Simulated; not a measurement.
# Zn6Gd2Ge3, PBE: a self-consistent calculation at fixed positions

Program: an electronic-structure code (development build), plane waves with its own PAW datasets. The cell is a known structure type with other elements put in, at an estimated volume. It was generated, and needn't be a real material.

## Input

Lengths are in Å, energies in eV and positions fractional. Keys for the starting density, mixing and convergence are left out.

```yaml
crystal:
  lattice:
    - [7.628627, 0.0, 0.0]
    - [-3.814313, 6.606586, 0.0]
    - [0.0, 0.0, 4.076798]
  atoms:
    - { symbol: Zn, position: [0.1897, 0.0, 0.0] }
    - { symbol: Zn, position: [0.8103, 0.8103, 0.0] }
    - { symbol: Zn, position: [0.0, 0.1897, 0.0] }
    - { symbol: Gd, position: [0.3333, 0.6667, 0.0] }
    - { symbol: Gd, position: [0.6667, 0.3333, 0.0] }
    - { symbol: Ge, position: [0.3827, 0.0, 0.5] }
    - { symbol: Ge, position: [0.6173, 0.6173, 0.5] }
    - { symbol: Ge, position: [0.0, 0.3827, 0.5] }
    - { symbol: Zn, position: [0.7112, 0.0, 0.5] }
    - { symbol: Zn, position: [0.2888, 0.2888, 0.5] }
    - { symbol: Zn, position: [0.0, 0.7112, 0.5] }
kpoints:
  mp_grid: { grid: [3, 3, 5], shift: [0.0, 0.0, 0.5] }
magnetization:
  spin_polarized: false
scf:
  occupations: { method: fermi_dirac, width: 0.1354 }
  lower_state_search: "off"
hamiltonian:
  pseudopotentials: { kind: paw }
  xc: pbe
basis:
  ecutwfc: 420
```

## Result

- Free energy: -51454.7099 eV per cell, -4677.7009 eV per atom (its zero depends on the PAW datasets)
- Energy extrapolated to zero smearing: -51453.4523 eV per cell
- Valence electrons: 150
- k-points at the start of the run: 12
- Spin: not polarised

Electrons near each atom are the smooth valence density's integral over a sphere (radii in Å: Zn 1.40, Gd 1.40, Ge 1.40). The spheres may overlap, only waves up to 11 Å⁻¹ are summed, and the values aren't ionic charges.

| Atom | Electrons |
|---|---|
| Zn 1 | 11.47 |
| Zn 2 | 11.47 |
| Zn 3 | 11.47 |
| Gd 4 | 15.84 |
| Gd 5 | 15.84 |
| Ge 6 | 13.15 |
| Ge 7 | 13.15 |
| Ge 8 | 13.15 |
| Zn 9 | 11.29 |
| Zn 10 | 11.29 |
| Zn 11 | 11.29 |

Long-wave Fourier components of the smooth valence density, as its integral over the cell times exp(-iG·r), in electrons:

| h k l | d, Å | Re | Im |
|---|---|---|---|
| 0 1 0 | 6.607 | 2.95 | 0.00 |
| 1 0 0 | 6.607 | 2.95 | 0.00 |
| 1 -1 0 | 6.607 | 2.93 | 0.00 |
| 0 0 1 | 4.077 | -7.62 | 0.00 |
| 1 1 0 | 3.814 | -2.87 | -13.9 |
| 1 -2 0 | 3.814 | -2.87 | -13.9 |
| 2 -1 0 | 3.814 | -2.87 | 13.9 |
| 0 1 1 | 3.469 | 4.45 | 0.00 |
| 0 1 -1 | 3.469 | 4.45 | 0.00 |
| 1 0 1 | 3.469 | 4.45 | 0.00 |
| 1 0 -1 | 3.469 | 4.45 | 0.00 |
| 1 -1 1 | 3.469 | 4.44 | 0.00 |
| 1 -1 -1 | 3.469 | 4.44 | 0.00 |
| 0 2 0 | 3.303 | -9.96 | 0.00 |

This state isn't known to be the ground state.
